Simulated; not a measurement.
# Cd4Na2, a composed functional: a self-consistent calculation at fixed positions

Program: an electronic-structure code (development build), plane waves with its own PAW datasets. The cell is a known structure type with other elements put in, at an estimated volume. It was generated, and needn't be a real material.

## Input

Lengths are in Å, energies in eV and positions fractional. Keys for the starting density, mixing and convergence are left out.

```yaml
crystal:
  lattice:
    - [0.0, 4.128467, 4.128467]
    - [4.128467, 0.0, 4.128467]
    - [4.128467, 4.128467, 0.0]
  atoms:
    - { symbol: Cd, position: [0.625, 0.625, 0.625] }
    - { symbol: Cd, position: [0.125, 0.625, 0.625] }
    - { symbol: Cd, position: [0.625, 0.625, 0.125] }
    - { symbol: Cd, position: [0.625, 0.125, 0.625] }
    - { symbol: Na, position: [0.0, 0.0, 0.0] }
    - { symbol: Na, position: [0.25, 0.25, 0.25] }
kpoints:
  mp_grid: { grid: [2, 2, 2], shift: [0, 0, 0] }
magnetization:
  spin_polarized: false
scf:
  occupations: { method: fermi_dirac, width: 0.1071 }
hamiltonian:
  pseudopotentials: { kind: paw }
  xc:
    exchange: pbe
    correlation: pbe
    exx: { coeff: 0.437, omega: 0.16 }
basis:
  ecutwfc: 420
```

## Result

The hybrid ran on the mesh above. Its free energy and density were then corrected to a 4×4×4 mesh, by adding the change that a PBE run showed between the two meshes.

- Free energy: -36017.6285 eV per cell, -6002.9381 eV per atom (its zero depends on the PAW datasets)
- Valence electrons: 98
- k-points at the start of the run: 3
- Spin: not polarised

Electrons near each atom are the smooth valence density's integral over a sphere (radii in Å: Cd 1.40, Na 1.40). The spheres may overlap, only waves up to 11 Å⁻¹ are summed, and the values aren't ionic charges.

| Atom | Electrons |
|---|---|
| Cd 1 | 18.79 |
| Cd 2 | 18.79 |
| Cd 3 | 18.79 |
| Cd 4 | 18.79 |
| Na 5 | 8.27 |
| Na 6 | 8.27 |

Long-wave Fourier components of the smooth valence density, as its integral over the cell times exp(-iG·r), in electrons:

| h k l | d, Å | Re | Im |
|---|---|---|---|
| 0 0 1 | 4.767 | -16.1 | 16.1 |
| 0 1 0 | 4.767 | -16.1 | 16.1 |
| 1 0 0 | 4.767 | -16.1 | 16.1 |
| 1 1 1 | 4.767 | -16.1 | -16.1 |
| 0 1 -1 | 2.919 | 13.2 | 0.00 |
| 1 0 -1 | 2.919 | 13.2 | 0.00 |
| 1 1 2 | 2.919 | 13.2 | 0.00 |
| 1 2 1 | 2.919 | 13.2 | 0.00 |
| 1 -1 0 | 2.919 | 13.2 | 0.00 |
| 2 1 1 | 2.919 | 13.2 | 0.00 |
| 0 1 2 | 2.490 | 22.5 | 22.5 |
| 0 2 1 | 2.490 | 22.5 | 22.5 |
| 1 0 2 | 2.490 | 22.5 | 22.5 |
| 1 1 -1 | 2.490 | 22.5 | -22.5 |

This state isn't known to be the ground state.
